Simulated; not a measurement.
# Ta2Ni4, r2SCAN: a self-consistent calculation at fixed positions

Program: an electronic-structure code (development build), plane waves with its own PAW datasets. The cell is a known structure type with other elements put in, then strained and with its atoms displaced. It was generated, and needn't be a real material.

## Input

Lengths are in Å, energies in eV and positions fractional. Keys for the starting density, mixing and convergence are left out.

```yaml
crystal:
  lattice:
    - [-0.062672, 4.620583, 0.00938]
    - [3.930718, -2.365321, 0.031632]
    - [-0.041012, -0.0093, -4.42716]
  atoms:
    - { symbol: Ta, position: [0.179957, 0.926759, 0.729444] }
    - { symbol: Ta, position: [0.776167, 0.993721, 0.24292] }
    - { symbol: Ni, position: [0.887582, 0.322323, 0.78071] }
    - { symbol: Ni, position: [0.122893, 0.656072, 0.211997] }
    - { symbol: Ni, position: [0.39884, 0.311331, 0.253194] }
    - { symbol: Ni, position: [0.523658, 0.648362, 0.745405] }
kpoints:
  mp_grid: { grid: [5, 5, 4], shift: [0.5, 0.0, 0.5] }
magnetization:
  spin_polarized: false
scf:
  occupations: { method: fermi_dirac }
  lower_state_search: "off"
hamiltonian:
  pseudopotentials: { kind: paw }
  xc: r2scan
basis:
  ecutwfc: 500
```

## Result

- Free energy: -43270.8873 eV per cell, -7211.8146 eV per atom (its zero depends on the PAW datasets)
- Energy extrapolated to zero smearing: -43270.8419 eV per cell
- Valence electrons: 98
- k-points at the start of the run: 50
- Spin: not polarised

Electrons near each atom are the smooth valence density's integral over a sphere (radii in Å: Ta 1.40, Ni 1.38). The spheres may overlap, only waves up to 11 Å⁻¹ are summed, and the values aren't ionic charges.

| Atom | Electrons |
|---|---|
| Ta 1 | 11.37 |
| Ta 2 | 11.32 |
| Ni 3 | 18.10 |
| Ni 4 | 18.14 |
| Ni 5 | 17.94 |
| Ni 6 | 17.99 |

Long-wave Fourier components of the smooth valence density, as the integral over the cell of the density times exp(-iG·r), in electrons:

| h k l | d, Å | Re | Im |
|---|---|---|---|
| 0 0 1 | 4.427 | 5.19 | 0.08 |
| 1 -1 0 | 4.023 | -3.55 | 5.56 |
| 1 0 0 | 3.926 | 0.22 | -6.82 |
| 0 1 0 | 3.898 | -13.8 | 1.20 |
| 1 -1 1 | 2.986 | -18.0 | -1.38 |
| 1 -1 -1 | 2.969 | 6.06 | 4.09 |
| 1 0 -1 | 2.957 | 20.4 | 0.74 |
| 0 1 -1 | 2.953 | 0.11 | 2.12 |
| 1 0 1 | 2.918 | -11.3 | 0.42 |
| 0 1 1 | 2.899 | -6.07 | -2.26 |
| 2 -1 0 | 2.310 | -50.4 | -5.33 |
| 1 -2 0 | 2.292 | 7.46 | -0.43 |
| 1 1 0 | 2.238 | 11.2 | 2.63 |
| 0 0 2 | 2.213 | -51.3 | -2.55 |

This state isn't known to be the ground state. Spin polarisation was switched off, and a magnetic state may lie much lower.
